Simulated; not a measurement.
# Sn, r2SCAN: a self-consistent calculation at fixed positions

Program: an electronic-structure code (development build), plane waves with its own PAW datasets. The cell matches entry 9017494 of the Crystallography Open Database, at 0.964 times its volume per atom.

## Input

Lengths are in Å, energies in eV and positions fractional. Keys for the starting density, mixing and convergence are left out.

```yaml
crystal:
  lattice:
    - [0.0, 2.87396461, 2.87396461]
    - [2.87396461, 0.0, 2.87396461]
    - [2.87396461, 2.87396461, 0.0]
  atoms:
    - { symbol: Sn, position: [0.0, 0.0, 0.0] }
kpoints:
  mp_grid: { grid: [5, 5, 5], shift: [0.0, 0.0, 0.0] }
magnetization:
  spin_polarized: false
scf:
  occupations: { method: gaussian, width: 0.1852 }
  lower_state_search: "off"
hamiltonian:
  pseudopotentials: { kind: paw }
  xc: r2scan
basis:
  ecutwfc: 500
```

## Result

- Free energy: -6037.5357 eV per cell, -6037.5357 eV per atom (its zero depends on the PAW datasets)
- Energy extrapolated to zero smearing: -6037.5179 eV per cell
- Valence electrons: 14
- k-points at the start of the run: 10
- Spin: not polarised

Electrons near each atom are the smooth valence density's integral over a sphere (radii in Å: Sn 1.40). The spheres may overlap, only waves up to 11 Å⁻¹ are summed, and the values aren't ionic charges.

| Atom | Electrons |
|---|---|
| Sn 1 | 11.89 |

Long-wave Fourier components of the smooth valence density, as its integral over the cell times exp(-iG·r), in electrons:

| h k l | d, Å | Re | Im |
|---|---|---|---|
| 0 0 1 | 3.319 | 8.72 | 0.00 |
| 0 1 0 | 3.319 | 8.72 | 0.00 |
| 1 0 0 | 3.319 | 8.72 | 0.00 |
| 1 1 1 | 3.319 | 8.72 | 0.00 |
| 0 1 1 | 2.874 | 7.76 | 0.00 |
| 1 0 1 | 2.874 | 7.76 | 0.00 |
| 1 1 0 | 2.874 | 7.76 | 0.00 |
| 0 1 -1 | 2.032 | 5.39 | 0.00 |
| 1 0 -1 | 2.032 | 5.39 | 0.00 |
| 1 1 2 | 2.032 | 5.39 | 0.00 |
| 1 2 1 | 2.032 | 5.39 | 0.00 |
| 1 -1 0 | 2.032 | 5.39 | 0.00 |
| 2 1 1 | 2.032 | 5.39 | 0.00 |
| 0 1 2 | 1.733 | 4.27 | 0.00 |

This state isn't known to be the ground state.
